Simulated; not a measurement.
# Tm2ZrTeO6, r2SCAN: a self-consistent calculation at fixed positions

Program: an electronic-structure code (development build), plane waves with its own PAW datasets. The cell is a known structure type with other elements put in, at an estimated volume. It was generated, and needn't be a real material.

## Input

Lengths are in Å, energies in eV and positions fractional. Keys for the starting density, mixing and convergence are left out.

```yaml
crystal:
  lattice:
    - [2.76746328, 4.79338426, 0.0]
    - [-2.76746328, 4.79338426, 0.0]
    - [-2.76746328, 1.59779108, 4.93976036]
  atoms:
    - { symbol: Tm, position: [0.286, 0.428, 0.858], spin: 2.0 }
    - { symbol: Tm, position: [0.765, 0.47, 0.295], spin: 2.0 }
    - { symbol: Zr, position: [0.0002, 0.9996, 0.0006] }
    - { symbol: Te, position: [0.4942, 0.0116, 0.4826] }
    - { symbol: O, position: [0.127, 0.162, 0.213] }
    - { symbol: O, position: [0.711, 0.914, 0.213] }
    - { symbol: O, position: [0.375, 0.498, 0.213] }
    - { symbol: O, position: [0.223, 0.16, 0.731] }
    - { symbol: O, position: [0.617, 0.492, 0.731] }
    - { symbol: O, position: [0.891, 0.886, 0.731] }
kpoints:
  mp_grid: { grid: [4, 5, 4], shift: [0.5, 0.0, 0.5] }
magnetization:
  spin_polarized: true
scf:
  occupations: { method: fermi_dirac }
hamiltonian:
  pseudopotentials: { kind: paw }
  xc: r2scan
basis:
  ecutwfc: 500
```

## Result

- Free energy: -40456.6598 eV per cell, -4045.6660 eV per atom (its zero depends on the PAW datasets)
- Energy extrapolated to zero smearing: -40456.5756 eV per cell
- Valence electrons: 110
- k-points at the start of the run: 40
- Spin: collinear
- Total spin moment of the cell: about 2.2 μB

Electrons near each atom are the smooth valence density's integral over a sphere (radii in Å: Tm 1.40, Zr 1.40, Te 1.40, O 0.95). The spheres may overlap, only waves up to 11 Å⁻¹ are summed, and the values aren't ionic charges. The spin moments are the program's own, from other spheres that don't overlap.

| Atom | Electrons | Spin moment, μB |
|---|---|---|
| Tm 1 | 21.32 | 1.48 |
| Tm 2 | 21.19 | 1.31 |
| Zr 3 | 10.34 | -0.14 |
| Te 4 | 14.20 | -0.04 |
| O 5 | 5.83 | -0.01 |
| O 6 | 5.83 | -0.01 |
| O 7 | 5.83 | -0.01 |
| O 8 | 5.76 | 0.00 |
| O 9 | 5.77 | -0.01 |
| O 10 | 5.76 | -0.01 |

Long-wave Fourier components of the smooth valence density, as its integral over the cell times exp(-iG·r), in electrons:

| h k l | d, Å | Re | Im |
|---|---|---|---|
| 0 0 1 | 4.940 | 4.98 | -4.47 |
| 1 0 0 | 4.561 | -6.41 | -0.76 |
| 0 1 1 | 4.561 | -6.42 | -0.76 |
| 1 1 0 | 4.561 | -6.42 | 0.75 |
| 0 1 0 | 4.025 | -11.7 | -15.2 |
| 1 0 -1 | 4.025 | -11.7 | -15.2 |
| 1 1 1 | 4.025 | -11.7 | 15.2 |
| 0 1 2 | 2.931 | 35.1 | -15.5 |
| 1 0 1 | 2.931 | 35.2 | -15.5 |
| 1 1 -1 | 2.931 | 35.1 | 15.5 |
| 1 -1 -1 | 2.768 | 32.0 | -0.49 |
| 2 1 0 | 2.768 | 32.0 | 0.49 |
| 1 2 1 | 2.768 | 32.0 | -0.49 |
| 1 1 2 | 2.521 | -8.76 | 5.12 |

This state isn't known to be the ground state. An open f shell has many self-consistent states, and a run often ends in a higher one.
